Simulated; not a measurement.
# Co2C2In6, r2SCAN: a self-consistent calculation at fixed positions

Program: an electronic-structure code (development build), plane waves with its own PAW datasets. The cell is a known structure type with other elements put in, at an estimated volume. It was generated, and needn't be a real material.

## Input

Lengths are in Å, energies in eV and positions fractional. Keys for the starting density, mixing and convergence are left out.

```yaml
crystal:
  lattice:
    - [6.094403, 0.0, 0.0]
    - [-3.047202, 5.277912, 0.0]
    - [0.0, -3.518604, 6.520416]
  atoms:
    - { symbol: Co, position: [0.0, 0.0, 0.0] }
    - { symbol: Co, position: [0.5, 0.0, 0.5] }
    - { symbol: C, position: [0.25, 0.5, 0.75] }
    - { symbol: C, position: [0.75, 0.5, 0.25] }
    - { symbol: In, position: [0.9734, 0.2234, 0.75] }
    - { symbol: In, position: [0.5266, 0.5, 0.75] }
    - { symbol: In, position: [0.25, 0.7766, 0.75] }
    - { symbol: In, position: [0.0266, 0.7766, 0.25] }
    - { symbol: In, position: [0.4734, 0.5, 0.25] }
    - { symbol: In, position: [0.75, 0.2234, 0.25] }
kpoints:
  mp_grid: { grid: [4, 4, 3], shift: [0.0, 0.0, 0.5] }
magnetization:
  spin_polarized: false
scf:
  occupations: { method: fermi_dirac }
  lower_state_search: "off"
hamiltonian:
  pseudopotentials: { kind: paw }
  xc: r2scan
basis:
  ecutwfc: 500
```

## Result

- Free energy: -44412.3460 eV per cell, -4441.2346 eV per atom (its zero depends on the PAW datasets)
- Energy extrapolated to zero smearing: -44412.2212 eV per cell
- Valence electrons: 120
- k-points at the start of the run: 17
- Spin: not polarised

Electrons near each atom are the smooth valence density's integral over a sphere (radii in Å: Co 1.39, C 1.06, In 1.40). The spheres may overlap, only waves up to 11 Å⁻¹ are summed, and the values aren't ionic charges.

| Atom | Electrons |
|---|---|
| Co 1 | 16.37 |
| Co 2 | 16.37 |
| C 3 | 5.05 |
| C 4 | 5.05 |
| In 5 | 12.14 |
| In 6 | 12.14 |
| In 7 | 12.14 |
| In 8 | 12.14 |
| In 9 | 12.14 |
| In 10 | 12.14 |

Long-wave Fourier components of the smooth valence density, as its integral over the cell times exp(-iG·r), in electrons:

| h k l | d, Å | Re | Im |
|---|---|---|---|
| 0 1 0 | 4.645 | 9.85 | 0.00 |
| 1 0 -1 | 4.645 | 9.85 | 0.00 |
| 1 -1 1 | 4.645 | 9.85 | 0.00 |
| 0 1 -2 | 3.587 | 44.8 | 0.00 |
| 1 0 1 | 3.587 | 44.8 | 0.00 |
| 1 -1 -1 | 3.587 | 44.8 | 0.00 |
| 0 0 2 | 3.260 | -27.9 | 0.00 |
| 1 1 -1 | 3.047 | 11.4 | 0.00 |
| 1 -2 1 | 3.047 | 11.4 | 0.00 |
| 2 -1 0 | 3.047 | 11.4 | 0.00 |
| 1 1 0 | 2.761 | 32.1 | 0.00 |
| 1 1 -2 | 2.761 | -32.1 | 0.00 |
| 1 -2 0 | 2.761 | -32.1 | 0.00 |
| 1 -2 2 | 2.761 | 32.1 | 0.00 |

This state isn't known to be the ground state.
